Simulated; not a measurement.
# LaMgGe3, PBE: a self-consistent calculation at fixed positions

Program: an electronic-structure code (development build), plane waves with its own PAW datasets. The cell is a known structure type with other elements put in, then strained and with its atoms displaced. It was generated, and needn't be a real material.

## Input

Lengths are in Å, energies in eV and positions fractional. Keys for the starting density, mixing and convergence are left out.

```yaml
crystal:
  lattice:
    - [-0.087601, 4.494982, 0.057822]
    - [4.62727, -0.087601, 0.000578]
    - [2.269175, 2.137654, -5.16135]
  atoms:
    - { symbol: La, position: [0.00454, 0.006656, 0.996579] }
    - { symbol: Mg, position: [0.664624, 0.670481, 0.676266] }
    - { symbol: Ge, position: [0.435793, 0.437779, 0.130066] }
    - { symbol: Ge, position: [0.758909, 0.258959, 0.487257] }
    - { symbol: Ge, position: [0.25838, 0.76304, 0.478497] }
kpoints:
  mp_grid: { grid: [4, 4, 4], shift: [0.0, 0.0, 0.5] }
magnetization:
  spin_polarized: false
scf:
  occupations: { method: fermi_dirac }
  lower_state_search: "off"
hamiltonian:
  pseudopotentials: { kind: paw }
  xc: pbe
basis:
  ecutwfc: 420
```

## Result

- Free energy: -21059.5635 eV per cell, -4211.9127 eV per atom (its zero depends on the PAW datasets)
- Energy extrapolated to zero smearing: -21059.5154 eV per cell
- Valence electrons: 63
- k-points at the start of the run: 32
- Spin: not polarised

Electrons near each atom are the smooth valence density's integral over a sphere (radii in Å: La 1.40, Mg 1.40, Ge 1.40). The spheres may overlap, only waves up to 11 Å⁻¹ are summed, and the values aren't ionic charges.

| Atom | Electrons |
|---|---|
| La 1 | 8.14 |
| Mg 2 | 9.54 |
| Ge 3 | 12.88 |
| Ge 4 | 12.88 |
| Ge 5 | 12.91 |

Long-wave Fourier components of the smooth valence density, as its integral over the cell times exp(-iG·r), in electrons:

| h k l | d, Å | Re | Im |
|---|---|---|---|
| 0 0 1 | 5.189 | -12.2 | -3.58 |
| 0 1 0 | 4.226 | -7.86 | 2.60 |
| 0 1 1 | 4.223 | -8.41 | -2.16 |
| 1 0 0 | 4.161 | -8.34 | 2.39 |
| 1 0 1 | 4.084 | -9.26 | -2.39 |
| 1 -1 0 | 3.286 | 1.80 | 0.16 |
| 1 1 1 | 3.162 | 1.54 | -0.65 |
| 1 -1 -1 | 2.799 | 25.4 | -1.16 |
| 1 0 -1 | 2.775 | 7.54 | -8.40 |
| 0 1 -1 | 2.772 | 6.22 | -8.45 |
| 0 1 2 | 2.769 | 6.42 | 7.62 |
| 1 -1 1 | 2.754 | 24.6 | 1.71 |
| 1 1 0 | 2.723 | 24.3 | -1.82 |
| 1 0 2 | 2.707 | 7.94 | 8.05 |

This state isn't known to be the ground state.
